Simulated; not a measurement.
# Pd2LaGa3, PBE: a self-consistent calculation at fixed positions

Program: an electronic-structure code (development build), plane waves with its own PAW datasets. The cell is a known structure type with other elements put in, then strained and with its atoms displaced. It was generated, and needn't be a real material.

## Input

Lengths are in Å, energies in eV and positions fractional. Keys for the starting density, mixing and convergence are left out.

```yaml
crystal:
  lattice:
    - [5.460604, -0.056169, -0.105449]
    - [-2.778946, 4.67908, 0.074084]
    - [-0.08312, 0.019441, 3.959465]
  atoms:
    - { symbol: Pd, position: [0.333122, 0.667359, 0.990443] }
    - { symbol: Pd, position: [0.676152, 0.31851, 0.00422] }
    - { symbol: La, position: [0.997995, 0.002356, 0.021626] }
    - { symbol: Ga, position: [0.516522, 0.00466, 0.477152] }
    - { symbol: Ga, position: [0.4596, 0.471337, 0.491147] }
    - { symbol: Ga, position: [0.005454, 0.482043, 0.465239] }
kpoints:
  mp_grid: { grid: [4, 4, 5], shift: [0.5, 0.5, 0.0] }
magnetization:
  spin_polarized: false
scf:
  occupations: { method: fermi_dirac }
  lower_state_search: "off"
hamiltonian:
  pseudopotentials: { kind: paw }
  xc: pbe
basis:
  ecutwfc: 420
```

## Result

- Free energy: -31548.1524 eV per cell, -5258.0254 eV per atom (its zero depends on the PAW datasets)
- Energy extrapolated to zero smearing: -31548.1018 eV per cell
- Valence electrons: 86
- k-points at the start of the run: 40
- Spin: not polarised

Electrons near each atom are the smooth valence density's integral over a sphere (radii in Å: Pd 1.40, La 1.40, Ga 1.40). The spheres may overlap, only waves up to 11 Å⁻¹ are summed, and the values aren't ionic charges.

| Atom | Electrons |
|---|---|
| Pd 1 | 17.70 |
| Pd 2 | 17.66 |
| La 3 | 8.29 |
| Ga 4 | 12.52 |
| Ga 5 | 12.37 |
| Ga 6 | 12.55 |

Long-wave Fourier components of the smooth valence density, as its integral over the cell times exp(-iG·r), in electrons:

| h k l | d, Å | Re | Im |
|---|---|---|---|
| 1 -1 0 | 4.749 | -20.8 | 4.72 |
| 1 0 0 | 4.665 | -17.7 | -1.51 |
| 0 1 0 | 4.650 | -17.3 | -4.26 |
| 0 0 1 | 3.957 | 2.98 | -4.66 |
| 1 -1 -1 | 3.101 | -0.06 | -3.67 |
| 1 0 -1 | 3.063 | 0.99 | 3.04 |
| 0 1 1 | 3.027 | 0.80 | 2.78 |
| 0 1 -1 | 3.001 | 3.32 | 1.95 |
| 1 -1 1 | 2.983 | -0.95 | 0.48 |
| 1 0 1 | 2.974 | 2.58 | 1.13 |
| 2 -1 0 | 2.728 | 16.3 | -4.83 |
| 1 -2 0 | 2.719 | 15.5 | -3.26 |
| 1 1 0 | 2.672 | 15.0 | 4.34 |
| 2 -2 0 | 2.374 | 18.9 | -1.15 |

This state isn't known to be the ground state.
